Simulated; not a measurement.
# Ho2Cs2S6Ni2, PBE: a self-consistent calculation at fixed positions

Program: an electronic-structure code (development build), plane waves with its own PAW datasets. The cell is a known structure type with other elements put in, then strained and with its atoms displaced. It was generated, and needn't be a real material.

## Input

Lengths are in Å, energies in eV and positions fractional. Keys for the starting density, mixing and convergence are left out.

```yaml
crystal:
  lattice:
    - [4.047012, 0.038897, 0.02527]
    - [1.948992, -7.878041, 0.041202]
    - [-0.066719, 0.03937, -10.58177]
  atoms:
    - { symbol: Ho, position: [0.962486, 0.982742, 0.008428] }
    - { symbol: Ho, position: [0.994253, 0.007921, 0.504518] }
    - { symbol: Cs, position: [0.790982, 0.515117, 0.75234] }
    - { symbol: Cs, position: [0.236557, 0.48687, 0.263241] }
    - { symbol: S, position: [0.359523, 0.243629, 0.927876] }
    - { symbol: S, position: [0.649053, 0.744436, 0.433854] }
    - { symbol: S, position: [0.608758, 0.769657, 0.064967] }
    - { symbol: S, position: [0.36349, 0.243632, 0.554629] }
    - { symbol: S, position: [0.06027, 0.891096, 0.746088] }
    - { symbol: S, position: [0.911325, 0.099698, 0.250473] }
    - { symbol: Ni, position: [0.406096, 0.09125, 0.760385] }
    - { symbol: Ni, position: [0.538106, 0.911946, 0.240341] }
kpoints:
  mp_grid: { grid: [5, 3, 2], shift: [0.5, 0.0, 0.0] }
magnetization:
  spin_polarized: false
scf:
  occupations: { method: fermi_dirac }
  lower_state_search: "off"
hamiltonian:
  pseudopotentials: { kind: paw }
  xc: pbe
basis:
  ecutwfc: 420
```

## Result

- Free energy: -51080.5707 eV per cell, -4256.7142 eV per atom (its zero depends on the PAW datasets)
- Energy extrapolated to zero smearing: -51079.8006 eV per cell
- Valence electrons: 132
- k-points at the start of the run: 16
- Spin: not polarised

Electrons near each atom are the smooth valence density's integral over a sphere (radii in Å: Ho 1.40, Cs 1.40, S 1.32, Ni 1.38). The spheres may overlap, only waves up to 11 Å⁻¹ are summed, and the values aren't ionic charges.

| Atom | Electrons |
|---|---|
| Ho 1 | 18.90 |
| Ho 2 | 18.85 |
| Cs 3 | 6.69 |
| Cs 4 | 6.69 |
| S 5 | 5.31 |
| S 6 | 5.20 |
| S 7 | 5.41 |
| S 8 | 5.24 |
| S 9 | 5.24 |
| S 10 | 5.27 |
| Ni 11 | 17.48 |
| Ni 12 | 17.51 |

Long-wave Fourier components of the smooth valence density, as its integral over the cell times exp(-iG·r), in electrons:

| h k l | d, Å | Re | Im |
|---|---|---|---|
| 0 0 1 | 10.581 | 1.22 | -0.62 |
| 0 1 0 | 7.896 | 62.1 | 1.14 |
| 0 1 -1 | 6.351 | -15.8 | 3.87 |
| 0 1 1 | 6.306 | 21.4 | 2.18 |
| 0 0 2 | 5.290 | -5.36 | -0.99 |
| 0 1 -2 | 4.410 | 7.96 | 5.01 |
| 0 1 2 | 4.380 | 13.9 | -3.39 |
| 0 2 0 | 3.948 | 39.9 | 1.65 |
| 1 0 0 | 3.938 | 2.17 | -0.41 |
| 1 1 0 | 3.902 | -5.46 | 0.98 |
| 0 2 -1 | 3.708 | -21.4 | 6.95 |
| 1 0 -1 | 3.703 | -13.5 | -0.23 |
| 0 2 1 | 3.690 | 22.4 | 4.43 |
| 1 0 1 | 3.678 | 8.22 | 5.56 |

This state isn't known to be the ground state.
